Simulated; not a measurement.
# S, r2SCAN: a self-consistent calculation at fixed positions

Program: an electronic-structure code (development build), plane waves with its own PAW datasets. The system is an isolated atom, molecule or cluster in a periodic box.

## Input

Lengths are in Å, energies in eV and positions fractional. Keys for the starting density, mixing and convergence are left out.

```yaml
crystal:
  lattice:
    - [11.286713, 0.0, 0.0]
    - [0.0, 10.136645, 0.0]
    - [0.0, 0.0, 10.789236]
  atoms:
    - { symbol: S, position: [0.660965, 0.651383, 0.360098] }
kpoints:
  mp_grid: { grid: [1, 1, 1], shift: [0.0, 0.0, 0.0] }
magnetization:
  spin_polarized: false
scf:
  occupations: { method: fermi_dirac }
  lower_state_search: "off"
hamiltonian:
  pseudopotentials: { kind: paw }
  xc: r2scan
basis:
  ecutwfc: 500
```

## Result

- Free energy: -901.7075 eV per cell, -901.7075 eV per atom (its zero depends on the PAW datasets)
- Energy extrapolated to zero smearing: -901.5165 eV per cell
- Valence electrons: 6
- k-points at the start of the run: 1
- Spin: not polarised

Electrons near each atom are the smooth valence density's integral over a sphere (radii in Å: S 1.32). The spheres may overlap, only waves up to 11 Å⁻¹ are summed, and the values aren't ionic charges.

| Atom | Electrons |
|---|---|
| S 1 | 4.69 |

Long-wave Fourier components of the smooth valence density, as its integral over the cell times exp(-iG·r), in electrons:

| h k l | d, Å | Re | Im |
|---|---|---|---|
| 1 0 0 | 11.287 | -2.98 | 4.76 |
| 0 0 1 | 10.789 | -3.56 | -4.30 |
| 0 1 0 | 10.137 | -3.21 | 4.51 |
| 1 0 1 | 7.799 | 5.19 | -0.69 |
| 1 0 -1 | 7.799 | -1.65 | -4.97 |
| 1 1 0 | 7.542 | -1.98 | -4.79 |
| 1 -1 0 | 7.542 | 5.18 | -0.31 |
| 0 1 1 | 7.388 | 5.14 | -0.37 |
| 0 1 -1 | 7.388 | -1.32 | -4.98 |
| 1 1 1 | 6.181 | -2.26 | 4.27 |
| 1 1 -1 | 6.181 | 4.62 | 1.43 |
| 1 -1 1 | 6.181 | -3.31 | -3.53 |
| 1 -1 -1 | 6.181 | -2.86 | 3.91 |
| 2 0 0 | 5.643 | -2.03 | -4.17 |

This state isn't known to be the ground state.
